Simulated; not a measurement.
# Ge4La4LiSnIn, a composed functional: a self-consistent calculation at fixed positions

Program: an electronic-structure code (development build), plane waves with its own PAW datasets. The cell is a stack of two films. It was generated, and needn't be a real material.

## Input

Lengths are in Å, energies in eV and positions fractional. Keys for the starting density, mixing and convergence are left out.

```yaml
crystal:
  lattice:
    - [4.721518, -0.006481, -6.8e-05]
    - [0.009373, -6.832481, -0.005687]
    - [-0.000146, 0.00841, 10.124729]
  atoms:
    - { symbol: Ge, position: [0.496379, 0.065633, 0.624857] }
    - { symbol: Ge, position: [0.550098, 0.566678, 0.346798] }
    - { symbol: Ge, position: [0.543691, 0.192625, 0.314733] }
    - { symbol: Ge, position: [0.566474, 0.661255, 0.61557] }
    - { symbol: La, position: [0.095254, 0.844709, 0.423457] }
    - { symbol: La, position: [0.986883, 0.343806, 0.533248] }
    - { symbol: La, position: [0.119069, 0.329844, 0.159886] }
    - { symbol: La, position: [0.517347, 0.903308, 0.102426] }
    - { symbol: Li, position: [0.87409, 0.984566, 0.838632] }
    - { symbol: Sn, position: [0.914025, 0.502166, 0.841197] }
    - { symbol: In, position: [0.39227, 0.184093, 0.814687] }
kpoints:
  mp_grid: { grid: [4, 3, 2], shift: [0.0, 0.5, 0.5] }
magnetization:
  spin_polarized: false
scf:
  occupations: { method: gaussian, width: 0.2851 }
  lower_state_search: "off"
hamiltonian:
  pseudopotentials: { kind: paw }
  xc:
    exchange: { pbe: { weight: 1.0, kappa: 0.974, mu: 0.1722 } }
    correlation: lda
basis:
  ecutwfc: 420
```

## Result

- Free energy: -54178.6086 eV per cell, -4925.3281 eV per atom (its zero depends on the PAW datasets)
- Energy extrapolated to zero smearing: -54178.4466 eV per cell
- Valence electrons: 130
- k-points at the start of the run: 12
- Spin: not polarised

Electrons near each atom are the smooth valence density's integral over a sphere (radii in Å: Ge 1.40, La 1.40, Li 1.40, Sn 1.40, In 1.40). The spheres may overlap, only waves up to 11 Å⁻¹ are summed, and the values aren't ionic charges.

| Atom | Electrons |
|---|---|
| Ge 1 | 13.29 |
| Ge 2 | 13.01 |
| Ge 3 | 13.13 |
| Ge 4 | 12.79 |
| La 5 | 8.24 |
| La 6 | 8.31 |
| La 7 | 8.28 |
| La 8 | 8.20 |
| Li 9 | 2.56 |
| Sn 10 | 12.17 |
| In 11 | 11.81 |

Long-wave Fourier components of the smooth valence density, as its integral over the cell times exp(-iG·r), in electrons:

| h k l | d, Å | Re | Im |
|---|---|---|---|
| 0 0 1 | 10.125 | -24.4 | 2.99 |
| 0 1 0 | 6.832 | -4.35 | -14.0 |
| 0 1 -1 | 5.668 | 1.77 | -7.44 |
| 0 1 1 | 5.659 | 1.91 | -4.41 |
| 0 0 2 | 5.062 | -14.2 | 5.46 |
| 1 0 0 | 4.721 | -31.3 | 4.96 |
| 1 0 -1 | 4.279 | 18.2 | -8.99 |
| 1 0 1 | 4.279 | 13.4 | 0.46 |
| 0 1 -2 | 4.071 | -4.35 | 27.9 |
| 0 1 2 | 4.064 | 8.87 | 0.25 |
| 1 1 0 | 3.889 | -24.8 | -9.65 |
| 1 -1 0 | 3.879 | -7.49 | -11.0 |
| 1 1 -1 | 3.632 | -19.3 | 25.2 |
| 1 1 1 | 3.629 | -7.37 | -15.7 |

This state isn't known to be the ground state.
